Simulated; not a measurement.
# Bi2AgIO4, r2SCAN: a self-consistent calculation at fixed positions

Program: an electronic-structure code (development build), plane waves with its own PAW datasets. The cell is a known structure type with other elements put in, at an estimated volume. It was generated, and needn't be a real material.

## Input

Lengths are in Å, energies in eV and positions fractional. Keys for the starting density, mixing and convergence are left out.

```yaml
crystal:
  lattice:
    - [3.840956, 0.0, 0.0]
    - [0.0, 3.840956, 0.0]
    - [0.0, 0.0, 9.41294]
  atoms:
    - { symbol: Bi, position: [0.5, 0.5, 0.7414] }
    - { symbol: Bi, position: [0.5, 0.5, 0.2586] }
    - { symbol: Ag, position: [0.0, 0.0, 0.0] }
    - { symbol: I, position: [0.0, 0.0, 0.5] }
    - { symbol: O, position: [0.5, 0.0, 0.858] }
    - { symbol: O, position: [0.0, 0.5, 0.858] }
    - { symbol: O, position: [0.5, 0.0, 0.142] }
    - { symbol: O, position: [0.0, 0.5, 0.142] }
kpoints:
  mp_grid: { grid: [5, 5, 2], shift: [0.0, 0.0, 0.5] }
magnetization:
  spin_polarized: false
scf:
  occupations: { method: fermi_dirac, width: 0.1454 }
  lower_state_search: "off"
hamiltonian:
  pseudopotentials: { kind: paw }
  xc: r2scan
basis:
  ecutwfc: 500
```

## Result

- Free energy: -42223.4686 eV per cell, -5277.9336 eV per atom (its zero depends on the PAW datasets)
- Energy extrapolated to zero smearing: -42223.2779 eV per cell
- Valence electrons: 90
- k-points at the start of the run: 6
- Spin: not polarised

Electrons near each atom are the smooth valence density's integral over a sphere (radii in Å: Bi 1.40, Ag 1.40, I 1.40, O 0.95). The spheres may overlap, only waves up to 11 Å⁻¹ are summed, and the values aren't ionic charges.

| Atom | Electrons |
|---|---|
| Bi 1 | 12.77 |
| Bi 2 | 12.77 |
| Ag 3 | 17.88 |
| I 4 | 15.15 |
| O 5 | 5.62 |
| O 6 | 5.62 |
| O 7 | 5.62 |
| O 8 | 5.62 |

Long-wave Fourier components of the smooth valence density, as its integral over the cell times exp(-iG·r), in electrons:

| h k l | d, Å | Re | Im |
|---|---|---|---|
| 0 0 1 | 9.413 | 15.3 | 0.00 |
| 0 0 2 | 4.707 | 2.80 | 0.00 |
| 0 1 0 | 3.841 | 7.29 | 0.00 |
| 1 0 0 | 3.841 | 7.29 | 0.00 |
| 0 1 1 | 3.556 | 3.51 | 0.00 |
| 0 1 -1 | 3.556 | 3.51 | 0.00 |
| 1 0 1 | 3.556 | 3.51 | 0.00 |
| 1 0 -1 | 3.556 | 3.51 | 0.00 |
| 0 0 3 | 3.138 | -11.2 | 0.00 |
| 0 1 2 | 2.976 | 38.0 | 0.00 |
| 0 1 -2 | 2.976 | 38.0 | 0.00 |
| 1 0 2 | 2.976 | 38.0 | 0.00 |
| 1 0 -2 | 2.976 | 38.0 | 0.00 |
| 1 1 0 | 2.716 | 18.2 | 0.00 |

This state isn't known to be the ground state.
